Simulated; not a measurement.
# Ti4Zr5Ga6, r2SCAN: a self-consistent calculation at fixed positions

Program: an electronic-structure code (development build), plane waves with its own PAW datasets. The cell is a crystal's, with a point defect. It was generated, and needn't be a real material.

## Input

Lengths are in Å, energies in eV and positions fractional. Keys for the starting density, mixing and convergence are left out.

```yaml
crystal:
  lattice:
    - [7.942665, 0.004342, 0.07604]
    - [-3.967572, 6.944482, -0.066417]
    - [0.052886, -0.022805, 5.646806]
  atoms:
    - { symbol: Ti, position: [0.356483, 0.68909, 0.950356] }
    - { symbol: Ti, position: [0.654747, 0.332386, 0.527176] }
    - { symbol: Ti, position: [0.670997, 0.323418, 0.984855] }
    - { symbol: Ti, position: [0.337447, 0.697014, 0.491423] }
    - { symbol: Zr, position: [0.264405, 0.003376, 0.271594] }
    - { symbol: Zr, position: [0.998416, 0.247975, 0.272686] }
    - { symbol: Zr, position: [0.807402, 0.049055, 0.742818] }
    - { symbol: Zr, position: [0.75493, 0.749801, 0.292708] }
    - { symbol: Zr, position: [0.989387, 0.750229, 0.689791] }
    - { symbol: Ga, position: [0.592256, 0.982512, 0.235374] }
    - { symbol: Ga, position: [0.620464, 0.598175, 0.757506] }
    - { symbol: Ga, position: [0.017823, 0.609729, 0.287078] }
    - { symbol: Ga, position: [0.440298, 0.038471, 0.8016] }
    - { symbol: Ga, position: [0.42494, 0.398607, 0.25411] }
    - { symbol: Ga, position: [0.03156, 0.412016, 0.746067] }
kpoints:
  mp_grid: { grid: [3, 3, 3], shift: [0.5, 0.0, 0.0] }
magnetization:
  spin_polarized: false
scf:
  occupations: { method: fermi_dirac }
  lower_state_search: "off"
hamiltonian:
  pseudopotentials: { kind: paw }
  xc: r2scan
basis:
  ecutwfc: 500
```

## Result

- Free energy: -53736.5923 eV per cell, -3582.4395 eV per atom (its zero depends on the PAW datasets)
- Energy extrapolated to zero smearing: -53736.3120 eV per cell
- Valence electrons: 186
- k-points at the start of the run: 14
- Spin: not polarised

Electrons near each atom are the smooth valence density's integral over a sphere (radii in Å: Ti 1.40, Zr 1.40, Ga 1.40). The spheres may overlap, only waves up to 11 Å⁻¹ are summed, and the values aren't ionic charges.

| Atom | Electrons |
|---|---|
| Ti 1 | 10.76 |
| Ti 2 | 10.86 |
| Ti 3 | 10.89 |
| Ti 4 | 10.86 |
| Zr 5 | 9.94 |
| Zr 6 | 9.85 |
| Zr 7 | 9.94 |
| Zr 8 | 9.95 |
| Zr 9 | 10.05 |
| Ga 10 | 12.33 |
| Ga 11 | 12.26 |
| Ga 12 | 12.37 |
| Ga 13 | 12.36 |
| Ga 14 | 12.18 |
| Ga 15 | 12.29 |

Long-wave Fourier components of the smooth valence density, as its integral over the cell times exp(-iG·r), in electrons:

| h k l | d, Å | Re | Im |
|---|---|---|---|
| 0 1 0 | 6.947 | -12.7 | 7.68 |
| 1 0 0 | 6.898 | -16.8 | 12.5 |
| 1 -1 0 | 6.891 | -26.4 | -2.48 |
| 0 0 1 | 5.646 | -7.56 | -4.63 |
| 1 -1 1 | 4.412 | -4.65 | -4.23 |
| 0 1 -1 | 4.399 | 7.13 | -2.18 |
| 1 0 1 | 4.396 | -21.6 | 1.42 |
| 0 1 1 | 4.364 | 2.88 | -11.2 |
| 1 0 -1 | 4.343 | -0.89 | -1.53 |
| 1 -1 -1 | 4.324 | -1.79 | 11.4 |
| 1 1 0 | 4.003 | 0.41 | 1.64 |
| 1 -2 0 | 3.998 | -8.45 | -2.63 |
| 2 -1 0 | 3.971 | -1.46 | 19.8 |
| 0 2 0 | 3.473 | 0.96 | -4.77 |

This state isn't known to be the ground state.
